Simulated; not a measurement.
# Er4Co2Si4, PBEsol: a self-consistent calculation at fixed positions

Program: an electronic-structure code (development build), plane waves with its own PAW datasets. The cell is strained, with displaced atoms. It was generated, and needn't be a real material.

## Input

Lengths are in Å, energies in eV and positions fractional. Keys for the starting density, mixing and convergence are left out.

```yaml
crystal:
  lattice:
    - [0.000174, 4.154845, -0.001296]
    - [5.192358, -2.077205, 0.001353]
    - [-0.408561, 2.080138, -8.760242]
  atoms:
    - { symbol: Er, position: [0.984845, 0.645505, 0.672293] }
    - { symbol: Er, position: [0.988748, 0.313303, 0.332435] }
    - { symbol: Co, position: [0.26668, 0.926123, 0.369386] }
    - { symbol: Co, position: [0.751205, 0.094563, 0.633141] }
    - { symbol: Si, position: [0.502663, 0.848243, 0.870959] }
    - { symbol: Si, position: [0.51751, 0.130928, 0.118261] }
    - { symbol: Si, position: [0.361076, 0.272212, 0.535456] }
    - { symbol: Si, position: [0.655106, 0.703729, 0.438617] }
    - { symbol: Er, position: [0.195677, 0.279316, 0.882219] }
    - { symbol: Er, position: [0.837247, 0.719539, 0.105805] }
kpoints:
  mp_grid: { grid: [5, 4, 2], shift: [0.5, 0.0, 0.5] }
magnetization:
  spin_polarized: false
scf:
  occupations: { method: fermi_dirac }
  lower_state_search: "off"
hamiltonian:
  pseudopotentials: { kind: paw }
  xc: pbesol
basis:
  ecutwfc: 420
```

## Result

- Free energy: -60568.4277 eV per cell, -6056.8428 eV per atom (its zero depends on the PAW datasets)
- Energy extrapolated to zero smearing: -60567.3074 eV per cell
- Valence electrons: 138
- k-points at the start of the run: 20
- Spin: not polarised

Electrons near each atom are the smooth valence density's integral over a sphere (radii in Å: Er 1.40, Co 1.39, Si 1.40). The spheres may overlap, only waves up to 11 Å⁻¹ are summed, and the values aren't ionic charges.

| Atom | Electrons |
|---|---|
| Er 1 | 20.12 |
| Er 2 | 20.16 |
| Co 3 | 16.84 |
| Co 4 | 16.72 |
| Si 5 | 3.41 |
| Si 6 | 3.38 |
| Si 7 | 3.70 |
| Si 8 | 3.50 |
| Er 9 | 20.04 |
| Er 10 | 20.04 |

Long-wave Fourier components of the smooth valence density, as its integral over the cell times exp(-iG·r), in electrons:

| h k l | d, Å | Re | Im |
|---|---|---|---|
| 0 0 1 | 8.759 | -12.2 | 1.29 |
| 0 1 0 | 5.187 | 2.98 | -4.06 |
| 0 1 -1 | 4.557 | -16.2 | 7.91 |
| 0 0 2 | 4.380 | -11.9 | 1.69 |
| 0 1 1 | 4.374 | -5.05 | -0.59 |
| 1 -1 1 | 3.781 | 27.5 | -2.10 |
| 1 0 0 | 3.780 | 40.0 | 1.72 |
| 1 0 1 | 3.754 | -5.36 | -1.65 |
| 1 -1 0 | 3.752 | -4.16 | -2.35 |
| 0 1 -2 | 3.426 | -30.6 | -0.73 |
| 0 1 2 | 3.272 | 39.8 | 5.77 |
| 1 -1 2 | 3.245 | -5.64 | 1.54 |
| 1 0 -1 | 3.244 | -3.00 | -1.22 |
| 1 0 2 | 3.194 | 36.9 | -3.87 |

This state isn't known to be the ground state.
